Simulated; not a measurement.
# ISr2N, a composed functional: a self-consistent calculation at fixed positions

Program: an electronic-structure code (development build), plane waves with its own PAW datasets. The cell matches entry 2215222 of the Crystallography Open Database, at 1.028 times its volume per atom.

## Input

Lengths are in Å, energies in eV and positions fractional. Keys for the starting density, mixing and convergence are left out.

```yaml
crystal:
  lattice:
    - [4.042414, 0.0, 0.0]
    - [-2.021207, 3.500838, 0.0]
    - [0.0, -2.333889, 7.756986]
  atoms:
    - { symbol: I, position: [0.0, 0.0, 0.0] }
    - { symbol: Sr, position: [0.22397, 0.44794, 0.67191] }
    - { symbol: Sr, position: [0.77603, 0.55206, 0.32809] }
    - { symbol: "N", position: [0.5, 0.0, 0.5] }
kpoints:
  mp_grid: { grid: [5, 5, 3], shift: [0.0, 0.5, 0.5] }
magnetization:
  spin_polarized: false
scf:
  occupations: { method: gaussian, width: 0.1799 }
  lower_state_search: "off"
hamiltonian:
  pseudopotentials: { kind: paw }
  xc: { exchange: { rpw86: 0.8, rpbe: 0.2 }, correlation: lda }
basis:
  ecutwfc: 420
```

## Result

- Free energy: -15254.2800 eV per cell, -3813.5700 eV per atom (its zero depends on the PAW datasets)
- Energy extrapolated to zero smearing: -15254.2800 eV per cell
- Valence electrons: 42
- k-points at the start of the run: 24
- Spin: not polarised

Electrons near each atom are the smooth valence density's integral over a sphere (radii in Å: I 1.40, Sr 1.40, N 1.02). The spheres may overlap, only waves up to 11 Å⁻¹ are summed, and the values aren't ionic charges.

| Atom | Electrons |
|---|---|
| I 1 | 15.24 |
| Sr 2 | 8.10 |
| Sr 3 | 8.10 |
| N 4 | 4.70 |

Long-wave Fourier components of the smooth valence density, as its integral over the cell times exp(-iG·r), in electrons:

| h k l | d, Å | Re | Im |
|---|---|---|---|
| 0 0 1 | 7.757 | 2.49 | 0.00 |
| 0 0 2 | 3.878 | 10.0 | 0.00 |
| 1 0 0 | 3.462 | 9.06 | 0.00 |
| 1 -1 0 | 3.462 | 9.06 | 0.00 |
| 0 1 -1 | 3.462 | 9.06 | 0.00 |
| 0 1 0 | 3.352 | 5.12 | 0.00 |
| 1 0 -1 | 3.352 | 5.12 | 0.00 |
| 1 -1 1 | 3.352 | 5.12 | 0.00 |
| 1 0 1 | 3.000 | 21.3 | 0.00 |
| 1 -1 -1 | 3.000 | 21.3 | 0.00 |
| 0 1 -2 | 3.000 | 21.3 | 0.00 |
| 0 1 1 | 2.798 | 12.5 | 0.00 |
| 1 0 -2 | 2.798 | 12.5 | 0.00 |
| 1 -1 2 | 2.798 | 12.5 | 0.00 |

This state isn't known to be the ground state.
